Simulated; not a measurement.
# F2Se2Ce2, r2SCAN: a self-consistent calculation at fixed positions

Program: an electronic-structure code (development build), plane waves with its own PAW datasets. The cell is a slab in vacuum. It was generated, and needn't be a real material.

## Input

Lengths are in Å, energies in eV and positions fractional. Keys for the starting density, mixing and convergence are left out.

```yaml
crystal:
  lattice:
    - [5.712075, 0.0, 0.0]
    - [0.0249, 7.078532, 0.0]
    - [0.0, 0.0, 18.71544136]
  atoms:
    - { symbol: F, position: [0.313673, 0.993601, 0.45417043] }
    - { symbol: F, position: [0.916852, 0.021724, 0.45817529] }
    - { symbol: Se, position: [0.602938, 0.652454, 0.54307048] }
    - { symbol: Se, position: [0.102859, 0.372062, 0.51618057] }
    - { symbol: Ce, position: [0.605822, 0.235165, 0.52741118] }
    - { symbol: Ce, position: [0.11442, 0.792448, 0.54582957] }
kpoints:
  mp_grid: { grid: [3, 3, 1], shift: [0.5, 0.0, 0.0] }
magnetization:
  spin_polarized: false
scf:
  occupations: { method: fermi_dirac }
  lower_state_search: standard
hamiltonian:
  pseudopotentials: { kind: paw }
  xc: r2scan
efield:
  axis: 3
  dipole_correction: true
basis:
  ecutwfc: 500
```

## Result

- Free energy: -25760.9883 eV per cell, -4293.4980 eV per atom (its zero depends on the PAW datasets)
- Energy extrapolated to zero smearing: -25760.7183 eV per cell
- Valence electrons: 70
- k-points at the start of the run: 5
- Spin: not polarised

Electrons near each atom are the smooth valence density's integral over a sphere (radii in Å: F 0.96, Se 1.40, Ce 1.40). The spheres may overlap, only waves up to 11 Å⁻¹ are summed, and the values aren't ionic charges.

| Atom | Electrons |
|---|---|
| F 1 | 6.65 |
| F 2 | 6.65 |
| Se 3 | 15.03 |
| Se 4 | 14.99 |
| Ce 5 | 9.13 |
| Ce 6 | 9.15 |

Long-wave Fourier components of the smooth valence density, as its integral over the cell times exp(-iG·r), in electrons:

| h k l | d, Å | Re | Im |
|---|---|---|---|
| 0 0 1 | 18.715 | -67.0 | 7.13 |
| 0 0 2 | 9.358 | 58.8 | -12.9 |
| 0 1 0 | 7.079 | -2.04 | 0.62 |
| 0 1 1 | 6.621 | -1.03 | -6.43 |
| 0 1 -1 | 6.621 | 5.49 | 6.42 |
| 0 0 3 | 6.239 | -47.0 | 16.6 |
| 1 0 0 | 5.712 | 2.92 | -3.21 |
| 0 1 2 | 5.645 | 3.08 | 10.4 |
| 0 1 -2 | 5.645 | -8.63 | -13.8 |
| 1 0 1 | 5.463 | -4.68 | 1.13 |
| 1 0 -1 | 5.463 | -1.36 | 5.21 |
| 1 0 2 | 4.875 | 6.41 | 0.77 |
| 1 0 -2 | 4.875 | 0.19 | -6.89 |
| 0 1 3 | 4.680 | -3.74 | -12.5 |

This state isn't known to be the ground state.
